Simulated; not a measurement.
# SiCaO4Li2, PBE: a self-consistent calculation at fixed positions

Program: an electronic-structure code (development build), plane waves with its own PAW datasets. The cell is strained, with displaced atoms. It was generated, and needn't be a real material.

## Input

Lengths are in Å, energies in eV and positions fractional. Keys for the starting density, mixing and convergence are left out.

```yaml
crystal:
  lattice:
    - [-2.537167, 2.50075, 3.263638]
    - [2.492737, -2.514003, 3.239378]
    - [2.518869, 2.495706, -3.273951]
  atoms:
    - { symbol: Si, position: [0.006637, 0.999841, 0.997] }
    - { symbol: Ca, position: [0.504633, 0.500603, 0.009384] }
    - { symbol: O, position: [0.3238, 0.330532, 0.361156] }
    - { symbol: O, position: [0.668709, 0.042158, 0.000854] }
    - { symbol: O, position: [0.953018, 0.956769, 0.629821] }
    - { symbol: O, position: [0.031744, 0.662666, 0.985015] }
    - { symbol: Li, position: [0.742409, 0.243242, 0.493338] }
    - { symbol: Li, position: [0.247175, 0.746992, 0.498233] }
kpoints:
  mp_grid: { grid: [5, 5, 5], shift: [0.5, 0.0, 0.0] }
magnetization:
  spin_polarized: false
scf:
  occupations: { method: gaussian, width: 0.0168 }
  lower_state_search: "off"
hamiltonian:
  pseudopotentials: { kind: paw }
  xc: pbe
basis:
  ecutwfc: 420
```

## Result

- Free energy: -5143.0199 eV per cell, -642.8775 eV per atom (its zero depends on the PAW datasets)
- Energy extrapolated to zero smearing: -5143.0199 eV per cell
- Valence electrons: 44
- k-points at the start of the run: 63
- Spin: not polarised

Electrons near each atom are the smooth valence density's integral over a sphere (radii in Å: Si 1.40, Ca 1.40, O 0.95, Li 1.40). The spheres may overlap, only waves up to 11 Å⁻¹ are summed, and the values aren't ionic charges.

| Atom | Electrons |
|---|---|
| Si 1 | 7.82 |
| Ca 2 | 8.50 |
| O 3 | 5.90 |
| O 4 | 5.83 |
| O 5 | 5.90 |
| O 6 | 5.87 |
| Li 7 | 3.86 |
| Li 8 | 3.75 |

Long-wave Fourier components of the smooth valence density, as the integral over the cell of the density times exp(-iG·r), in electrons:

| h k l | d, Å | Re | Im |
|---|---|---|---|
| 1 0 -1 | 3.996 | 0.07 | -0.75 |
| 0 1 -1 | 3.970 | 0.38 | -0.69 |
| 1 0 0 | 3.954 | 0.05 | 0.51 |
| 0 1 0 | 3.943 | -0.25 | -0.06 |
| 1 -1 0 | 3.551 | 6.81 | 0.01 |
| 0 0 1 | 3.525 | 7.02 | -0.20 |
| 1 1 -1 | 3.251 | -1.44 | -0.10 |
| 1 -1 -1 | 2.506 | -2.45 | 0.20 |
| 1 -1 1 | 2.498 | -1.76 | -0.95 |
| 2 0 -1 | 2.406 | 8.29 | -12.6 |
| 1 1 -2 | 2.405 | 8.01 | 12.6 |
| 0 2 -1 | 2.390 | 7.57 | -12.2 |
| 1 1 0 | 2.375 | 7.09 | 12.5 |
| 2 -1 -1 | 2.130 | -5.76 | -7.09 |

This state isn't known to be the ground state.
